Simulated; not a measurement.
# HoSrFe2O5, PBE: a self-consistent calculation at fixed positions

Program: an electronic-structure code (development build), plane waves with its own PAW datasets. The cell is disordered. It was generated, and needn't be a real material.

## Input

Lengths are in Å, energies in eV and positions fractional. Keys for the starting density, mixing and convergence are left out.

```yaml
crystal:
  lattice:
    - [4.529297, -0.343093, 0.993486]
    - [-0.808353, 5.184617, 0.208755]
    - [-0.375304, -0.1419, 4.964507]
  atoms:
    - { symbol: Ho, position: [0.169335, 0.595426, 0.175136] }
    - { symbol: Sr, position: [0.494547, 0.175293, 0.417833] }
    - { symbol: Fe, position: [0.689058, 0.026142, 0.901368] }
    - { symbol: Fe, position: [0.732626, 0.664668, 0.611735] }
    - { symbol: O, position: [0.953011, 0.050737, 0.527959] }
    - { symbol: O, position: [0.706461, 0.753238, 0.204965] }
    - { symbol: O, position: [0.144703, 0.052493, 0.849235] }
    - { symbol: O, position: [0.250284, 0.789552, 0.715185] }
    - { symbol: O, position: [0.465401, 0.337826, 0.879795] }
kpoints:
  mp_grid: { grid: [4, 4, 4], shift: [0.0, 0.0, 0.5] }
magnetization:
  spin_polarized: false
scf:
  occupations: { method: fermi_dirac }
  lower_state_search: "off"
hamiltonian:
  pseudopotentials: { kind: paw }
  xc: pbe
basis:
  ecutwfc: 420
```

## Result

- Free energy: -26651.9346 eV per cell, -2961.3261 eV per atom (its zero depends on the PAW datasets)
- Energy extrapolated to zero smearing: -26651.4500 eV per cell
- Valence electrons: 93
- k-points at the start of the run: 32
- Spin: not polarised

Electrons near each atom are the smooth valence density's integral over a sphere (radii in Å: Ho 1.40, Sr 1.40, Fe 1.40, O 0.95). The spheres may overlap, only waves up to 11 Å⁻¹ are summed, and the values aren't ionic charges.

| Atom | Electrons |
|---|---|
| Ho 1 | 18.92 |
| Sr 2 | 8.29 |
| Fe 3 | 15.76 |
| Fe 4 | 15.55 |
| O 5 | 5.57 |
| O 6 | 5.57 |
| O 7 | 5.46 |
| O 8 | 5.51 |
| O 9 | 5.54 |

Long-wave Fourier components of the smooth valence density, as its integral over the cell times exp(-iG·r), in electrons:

| h k l | d, Å | Re | Im |
|---|---|---|---|
| 0 1 0 | 5.122 | 4.38 | 15.8 |
| 0 0 1 | 4.923 | 4.37 | 7.10 |
| 1 0 0 | 4.490 | -3.52 | 7.36 |
| 1 -1 0 | 3.818 | 0.25 | 4.10 |
| 0 1 1 | 3.651 | 6.87 | 13.1 |
| 1 0 1 | 3.597 | -15.0 | -14.1 |
| 0 1 -1 | 3.455 | -0.96 | -20.0 |
| 1 -1 1 | 3.152 | -7.12 | 25.7 |
| 1 0 -1 | 3.094 | 11.1 | -1.37 |
| 1 1 0 | 3.059 | -5.34 | 20.0 |
| 1 -1 -1 | 2.898 | -19.7 | -0.05 |
| 1 1 1 | 2.772 | 14.5 | 20.4 |
| 0 2 0 | 2.561 | 4.05 | -26.1 |
| 1 -2 0 | 2.470 | 5.29 | 6.37 |

This state isn't known to be the ground state.
